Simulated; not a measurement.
# Ba4Br2As4, r2SCAN: a self-consistent calculation at fixed positions

Program: an electronic-structure code (development build), plane waves with its own PAW datasets. The cell is a known structure type with other elements put in, at an estimated volume, with no exact symmetry. It was generated, and needn't be a real material.

## Input

Lengths are in Å, energies in eV and positions fractional. Keys for the starting density, mixing and convergence are left out.

```yaml
crystal:
  lattice:
    - [4.55423336, 0.01012728, 0.00806356]
    - [2.2579105, -8.47725912, -0.0410421]
    - [-0.01361258, -0.04012444, -7.68935761]
  atoms:
    - { symbol: Ba, position: [0.259063, 0.382121, 0.407528] }
    - { symbol: Ba, position: [0.738746, 0.602055, 0.895161] }
    - { symbol: Ba, position: [0.436384, 0.07422, 0.744025] }
    - { symbol: Ba, position: [0.501672, 0.940665, 0.234575] }
    - { symbol: Br, position: [0.075586, 0.810207, 0.566611] }
    - { symbol: Br, position: [0.913897, 0.182587, 0.08686] }
    - { symbol: As, position: [0.024466, 0.88699, 0.926699] }
    - { symbol: As, position: [0.951734, 0.124305, 0.453261] }
    - { symbol: As, position: [0.36234, 0.336138, 0.013372] }
    - { symbol: As, position: [0.726853, 0.642163, 0.457512] }
kpoints:
  mp_grid: { grid: [4, 2, 3], shift: [0.0, 0.5, 0.5] }
magnetization:
  spin_polarized: false
scf:
  occupations: { method: gaussian, width: 0.0299 }
  lower_state_search: "off"
hamiltonian:
  pseudopotentials: { kind: paw }
  xc: r2scan
basis:
  ecutwfc: 500
```

## Result

- Free energy: -48907.1543 eV per cell, -4890.7154 eV per atom (its zero depends on the PAW datasets)
- Energy extrapolated to zero smearing: -48907.1530 eV per cell
- Valence electrons: 114
- k-points at the start of the run: 12
- Spin: not polarised

Electrons near each atom are the smooth valence density's integral over a sphere (radii in Å: Ba 1.40, Br 1.40, As 1.40). The spheres may overlap, only waves up to 11 Å⁻¹ are summed, and the values aren't ionic charges.

| Atom | Electrons |
|---|---|
| Ba 1 | 7.46 |
| Ba 2 | 7.36 |
| Ba 3 | 7.47 |
| Ba 4 | 7.44 |
| Br 5 | 6.11 |
| Br 6 | 6.14 |
| As 7 | 14.14 |
| As 8 | 14.16 |
| As 9 | 14.07 |
| As 10 | 14.06 |

Long-wave Fourier components of the smooth valence density, as its integral over the cell times exp(-iG·r), in electrons:

| h k l | d, Å | Re | Im |
|---|---|---|---|
| 0 1 0 | 8.482 | 12.0 | -3.12 |
| 0 0 1 | 7.689 | -0.74 | -2.89 |
| 0 1 1 | 5.727 | -7.25 | -2.24 |
| 0 1 -1 | 5.667 | 10.5 | -9.09 |
| 1 0 0 | 4.403 | 10.5 | 2.65 |
| 1 1 0 | 4.394 | -1.44 | 1.90 |
| 0 2 0 | 4.241 | -3.08 | -2.06 |
| 0 0 2 | 3.845 | 36.3 | 21.4 |
| 1 0 -1 | 3.831 | -9.03 | -16.4 |
| 1 1 -1 | 3.816 | 8.45 | 15.9 |
| 1 1 1 | 3.814 | -2.02 | 22.1 |
| 1 0 1 | 3.811 | -4.81 | -10.6 |
| 0 2 1 | 3.730 | -0.77 | 32.1 |
| 0 2 -1 | 3.697 | 0.40 | 28.2 |

This state isn't known to be the ground state.
